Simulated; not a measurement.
# PdMn3Cd, BLYP +U: a self-consistent calculation at fixed positions

Program: an electronic-structure code (development build), plane waves with its own PAW datasets. The cell is a known structure type with other elements put in, at an estimated volume. It was generated, and needn't be a real material.

## Input

Lengths are in Å, energies in eV and positions fractional. Keys for the starting density, mixing and convergence are left out.

```yaml
crystal:
  lattice:
    - [4.355368, 0.0, 0.0]
    - [0.0, 4.355368, 0.0]
    - [0.0, 0.0, 4.355368]
  atoms:
    - { symbol: Pd, position: [0.0, 0.0, 0.0] }
    - { symbol: Mn, position: [0.0, 0.5, 0.5] }
    - { symbol: Mn, position: [0.5, 0.0, 0.5] }
    - { symbol: Mn, position: [0.5, 0.5, 0.0] }
    - { symbol: Cd, position: [0.5, 0.5, 0.5] }
kpoints:
  mp_grid: { grid: [4, 4, 4], shift: [0.0, 0.0, 0.0] }
magnetization:
  spin_polarized: false
scf:
  occupations: { method: gaussian, width: 0.0189 }
  lower_state_search: "off"
hamiltonian:
  pseudopotentials: { kind: paw }
  xc: blyp
  hubbard:
    projectors: all-electron-ortho-atomic
    sites: [{ species: Cd, l: d, u_eff: 9.19 }]
basis:
  ecutwfc: 420
```

## Result

- Free energy: -26962.7594 eV per cell, -5392.5519 eV per atom (its zero depends on the PAW datasets)
- Energy extrapolated to zero smearing: -26962.7585 eV per cell
- Valence electrons: 83
- k-points at the start of the run: 10
- Spin: not polarised

Electrons near each atom are the smooth valence density's integral over a sphere (radii in Å: Pd 1.40, Mn 1.40, Cd 1.40). The spheres may overlap, only waves up to 11 Å⁻¹ are summed, and the values aren't ionic charges.

| Atom | Electrons |
|---|---|
| Pd 1 | 16.98 |
| Mn 2 | 14.73 |
| Mn 3 | 14.73 |
| Mn 4 | 14.73 |
| Cd 5 | 20.34 |

Eigenvalues of the Hubbard occupation matrices (for one spin):

- Cd 5 4d: 0.98 0.98 1.00 1.00 1.00

Long-wave Fourier components of the smooth valence density, as its integral over the cell times exp(-iG·r), in electrons:

| h k l | d, Å | Re | Im |
|---|---|---|---|
| 0 0 1 | 4.355 | -14.2 | 0.00 |
| 0 1 0 | 4.355 | -14.2 | 0.00 |
| 1 0 0 | 4.355 | -14.2 | 0.00 |
| 0 1 1 | 3.080 | 15.0 | 0.00 |
| 0 1 -1 | 3.080 | 15.0 | 0.00 |
| 1 0 1 | 3.080 | 15.0 | 0.00 |
| 1 0 -1 | 3.080 | 15.0 | 0.00 |
| 1 1 0 | 3.080 | 15.0 | 0.00 |
| 1 -1 0 | 3.080 | 15.0 | 0.00 |
| 1 1 1 | 2.515 | 25.8 | 0.00 |
| 1 1 -1 | 2.515 | 25.8 | 0.00 |
| 1 -1 1 | 2.515 | 25.8 | 0.00 |
| 1 -1 -1 | 2.515 | 25.8 | 0.00 |
| 0 0 2 | 2.178 | 43.0 | 0.00 |

This state isn't known to be the ground state.
